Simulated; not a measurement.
# Ag6Ga2, r2SCAN: a self-consistent calculation at fixed positions

Program: an electronic-structure code (development build), plane waves with its own PAW datasets. The cell is a known structure type with other elements put in, at an estimated volume. It was generated, and needn't be a real material.

## Input

Lengths are in Å, energies in eV and positions fractional. Keys for the starting density, mixing and convergence are left out.

```yaml
crystal:
  lattice:
    - [5.814339, 0.0, 0.0]
    - [0.0, 4.657122, 0.0]
    - [0.0, 0.0, 5.050817]
  atoms:
    - { symbol: Ag, position: [0.0, 0.25, 0.6631] }
    - { symbol: Ag, position: [0.5, 0.25, 0.6631] }
    - { symbol: Ag, position: [0.5, 0.75, 0.3369] }
    - { symbol: Ag, position: [0.0, 0.75, 0.3369] }
    - { symbol: Ag, position: [0.25, 0.75, 0.8277] }
    - { symbol: Ag, position: [0.75, 0.25, 0.1723] }
    - { symbol: Ga, position: [0.25, 0.25, 0.1687] }
    - { symbol: Ga, position: [0.75, 0.75, 0.8313] }
kpoints:
  mp_grid: { grid: [3, 4, 4], shift: [0.5, 0.5, 0.0] }
magnetization:
  spin_polarized: false
scf:
  occupations: { method: cold, width: 0.101 }
  lower_state_search: "off"
hamiltonian:
  pseudopotentials: { kind: paw }
  xc: r2scan
basis:
  ecutwfc: 500
```

## Result

- Free energy: -53203.9099 eV per cell, -6650.4887 eV per atom (its zero depends on the PAW datasets)
- Energy extrapolated to zero smearing: -53203.9083 eV per cell
- Valence electrons: 140
- k-points at the start of the run: 12
- Spin: not polarised

Electrons near each atom are the smooth valence density's integral over a sphere (radii in Å: Ag 1.40, Ga 1.40). The spheres may overlap, only waves up to 11 Å⁻¹ are summed, and the values aren't ionic charges.

| Atom | Electrons |
|---|---|
| Ag 1 | 18.12 |
| Ag 2 | 18.12 |
| Ag 3 | 18.12 |
| Ag 4 | 18.12 |
| Ag 5 | 18.10 |
| Ag 6 | 18.10 |
| Ga 7 | 11.90 |
| Ga 8 | 11.90 |

Long-wave Fourier components of the smooth valence density, as its integral over the cell times exp(-iG·r), in electrons:

| h k l | d, Å | Re | Im |
|---|---|---|---|
| 0 0 1 | 5.051 | -7.58 | 0.00 |
| 1 0 1 | 3.813 | 8.05 | 0.00 |
| 1 0 -1 | 3.813 | -8.05 | 0.00 |
| 1 1 0 | 3.635 | 8.55 | 0.00 |
| 1 -1 0 | 3.635 | -8.55 | 0.00 |
| 0 1 1 | 3.424 | 5.83 | 0.00 |
| 0 1 -1 | 3.424 | -5.83 | 0.00 |
| 1 1 1 | 2.950 | 2.91 | 0.00 |
| 1 1 -1 | 2.950 | 2.91 | 0.00 |
| 1 -1 1 | 2.950 | -2.91 | 0.00 |
| 1 -1 -1 | 2.950 | -2.91 | 0.00 |
| 2 0 0 | 2.907 | 6.89 | 0.00 |
| 0 0 2 | 2.525 | -40.9 | 0.00 |
| 2 0 1 | 2.520 | -40.9 | 0.00 |

This state isn't known to be the ground state.
